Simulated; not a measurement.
# FeAlF5, r2SCAN +U: a self-consistent calculation at fixed positions

Program: an electronic-structure code (development build), plane waves with its own PAW datasets. The cell is strained, with displaced atoms. It was generated, and needn't be a real material.

## Input

Lengths are in Å, energies in eV and positions fractional. Keys for the starting density, mixing and convergence are left out.

```yaml
crystal:
  lattice:
    - [0.003486, 0.007643, 3.605535]
    - [3.775621, -3.117022, 1.799743]
    - [3.768985, 3.113249, -1.792464]
  atoms:
    - { symbol: Fe, position: [0.991872, 0.010191, 0.007938] }
    - { symbol: Al, position: [0.980679, 0.508449, 0.486084] }
    - { symbol: F, position: [0.991218, 0.732824, 0.745004] }
    - { symbol: F, position: [0.987694, 0.236991, 0.261954] }
    - { symbol: F, position: [0.488998, 0.509168, 0.480343] }
    - { symbol: F, position: [0.703301, 0.791176, 0.197444] }
    - { symbol: F, position: [0.304802, 0.210791, 0.793201] }
kpoints:
  mp_grid: { grid: [6, 4, 4], shift: [0.5, 0.5, 0.5] }
magnetization:
  spin_polarized: true
scf:
  occupations: { method: fermi_dirac }
hamiltonian:
  pseudopotentials: { kind: paw }
  xc: r2scan
  hubbard:
    projectors: all-electron-ortho-atomic
    sites: [{ species: Fe, l: d, u_eff: 2.5 }]
total_charge: 1
basis:
  ecutwfc: 500
```

## Result

- Free energy: -9086.6203 eV per cell, -1298.0886 eV per atom (its zero depends on the PAW datasets)
- Energy extrapolated to zero smearing: -9086.6203 eV per cell
- Valence electrons: 53
- k-points at the start of the run: 48
- Spin: collinear
- Total spin moment of the cell: about 5.0 μB

Electrons near each atom are the smooth valence density's integral over a sphere (radii in Å: Fe 1.40, Al 1.40, F 0.96). The spheres may overlap, only waves up to 11 Å⁻¹ are summed, and the values aren't ionic charges. The spin moments are the program's own, from other spheres that don't overlap.

| Atom | Electrons | Spin moment, μB |
|---|---|---|
| Fe 1 | 14.83 | 4.04 |
| Al 2 | 4.17 | 0.00 |
| F 3 | 6.74 | 0.09 |
| F 4 | 6.77 | 0.14 |
| F 5 | 6.83 | 0.01 |
| F 6 | 6.77 | 0.08 |
| F 7 | 6.73 | 0.09 |

Eigenvalues of the Hubbard occupation matrices (spin up; spin down):

- Fe 1 3d: 0.99 0.99 0.99 0.99 0.99; 0.02 0.10 0.10 0.12 0.18

Long-wave Fourier components of the smooth valence density, as its integral over the cell times exp(-iG·r), in electrons:

| h k l | d, Å | Re | Im |
|---|---|---|---|
| 0 1 0 | 4.810 | 8.48 | -0.38 |
| 0 0 1 | 4.805 | 8.61 | -1.37 |
| 0 1 1 | 3.772 | 18.7 | -1.58 |
| 1 1 0 | 3.256 | 5.19 | 0.28 |
| 1 0 -1 | 3.251 | 4.40 | 1.35 |
| 1 0 0 | 3.127 | 13.6 | 1.08 |
| 0 1 -1 | 3.119 | 18.7 | 0.40 |
| 1 1 -1 | 3.116 | 14.3 | 3.24 |
| 1 1 1 | 2.409 | -7.91 | -2.56 |
| 1 -1 -1 | 2.406 | -7.26 | 1.83 |
| 0 2 0 | 2.405 | -3.27 | -3.51 |
| 1 2 0 | 2.405 | -6.08 | -2.88 |
| 0 0 2 | 2.402 | -2.98 | 0.15 |
| 1 0 -2 | 2.400 | -7.15 | 1.52 |

This state isn't known to be the ground state.
